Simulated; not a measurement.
# SnCoS4Cu2, PBE with spin-orbit coupling: a self-consistent calculation at fixed positions

Program: an electronic-structure code (development build), plane waves with its own PAW datasets. The cell is strained, with displaced atoms. It was generated, and needn't be a real material.

## Input

Lengths are in Å, energies in eV and positions fractional. Keys for the starting density, mixing and convergence are left out.

```yaml
crystal:
  lattice:
    - [-0.035336, 5.329305, -0.063881]
    - [5.338705, -0.035336, 0.075515]
    - [2.576185, 2.710853, -5.443381]
  atoms:
    - { symbol: Sn, position: [0.525797, 0.493964, 0.979339] }
    - { symbol: Co, position: [0.000768, 0.003318, 0.981599], spin: 3, spin_axis: [0.39008, 0.41047, -0.82423] }
    - { symbol: S, position: [0.366228, 0.35248, 0.744116] }
    - { symbol: S, position: [0.572873, 0.104961, 0.295629] }
    - { symbol: S, position: [0.883142, 0.928497, 0.717322] }
    - { symbol: S, position: [0.096134, 0.648562, 0.250122] }
    - { symbol: Cu, position: [0.791259, 0.223252, 0.489286], spin: 1, spin_axis: [0.39008, 0.41047, -0.82423] }
    - { symbol: Cu, position: [0.23035, 0.755911, 0.497787], spin: 1, spin_axis: [0.39008, 0.41047, -0.82423] }
kpoints:
  mp_grid: { grid: [4, 4, 4], shift: [0.5, 0.0, 0.0] }
magnetization:
  noncollinear: true
  spin_orbit: true
scf:
  occupations: { method: fermi_dirac, width: 0.011 }
hamiltonian:
  pseudopotentials: { kind: paw_fr }
  xc: pbe
basis:
  ecutwfc: 420
```

## Result

- Free energy: -28013.5505 eV per cell, -3501.6938 eV per atom (its zero depends on the PAW datasets)
- Energy extrapolated to zero smearing: -28013.5503 eV per cell
- Valence electrons: 93
- k-points at the start of the run: 64
- Spin: spinor wavefunctions
- Total spin moment of the cell: about (-0.4, 0.4, -2.9) μB

Electrons near each atom are the smooth valence density's integral over a sphere (radii in Å: Sn 1.40, Co 1.39, S 1.32, Cu 1.40). The spheres may overlap, only waves up to 11 Å⁻¹ are summed, and the values aren't ionic charges. The spin moments are the program's own, under a smooth weight round each atom that overlaps its neighbours', so an atom can show some of a neighbour's spin and they needn't add up to the total.

| Atom | Electrons | Spin moment (x, y, z), μB |
|---|---|---|
| Sn 1 | 12.32 | 0.00, 0.00, -0.02 |
| Co 2 | 16.57 | -0.26, 0.28, -2.01 |
| S 3 | 5.46 | -0.01, 0.02, -0.11 |
| S 4 | 5.49 | -0.01, 0.01, -0.09 |
| S 5 | 5.78 | -0.01, 0.01, -0.10 |
| S 6 | 5.42 | -0.01, 0.01, -0.11 |
| Cu 7 | 19.09 | -0.01, 0.01, -0.10 |
| Cu 8 | 18.85 | -0.01, 0.02, -0.12 |

Long-wave Fourier components of the smooth valence density, as its integral over the cell times exp(-iG·r), in electrons:

| h k l | d, Å | Re | Im |
|---|---|---|---|
| 0 0 1 | 5.447 | -10.6 | 1.88 |
| 0 1 0 | 4.846 | 9.64 | -1.25 |
| 1 0 1 | 4.831 | -1.33 | 1.52 |
| 1 0 0 | 4.742 | 10.6 | 0.32 |
| 0 1 1 | 4.741 | 0.68 | 0.15 |
| 1 -1 0 | 3.795 | -6.90 | 1.18 |
| 1 1 1 | 3.747 | -8.36 | 0.61 |
| 1 -1 1 | 3.168 | 47.8 | 9.45 |
| 1 1 0 | 3.091 | 49.5 | 9.11 |
| 1 1 2 | 3.083 | 50.5 | -4.90 |
| 1 -1 -1 | 3.062 | 49.8 | -19.1 |
| 0 1 -1 | 3.042 | -0.46 | -1.07 |
| 1 0 2 | 3.034 | 7.97 | 0.99 |
| 1 0 -1 | 2.968 | -1.07 | 0.59 |

This state isn't known to be the ground state.
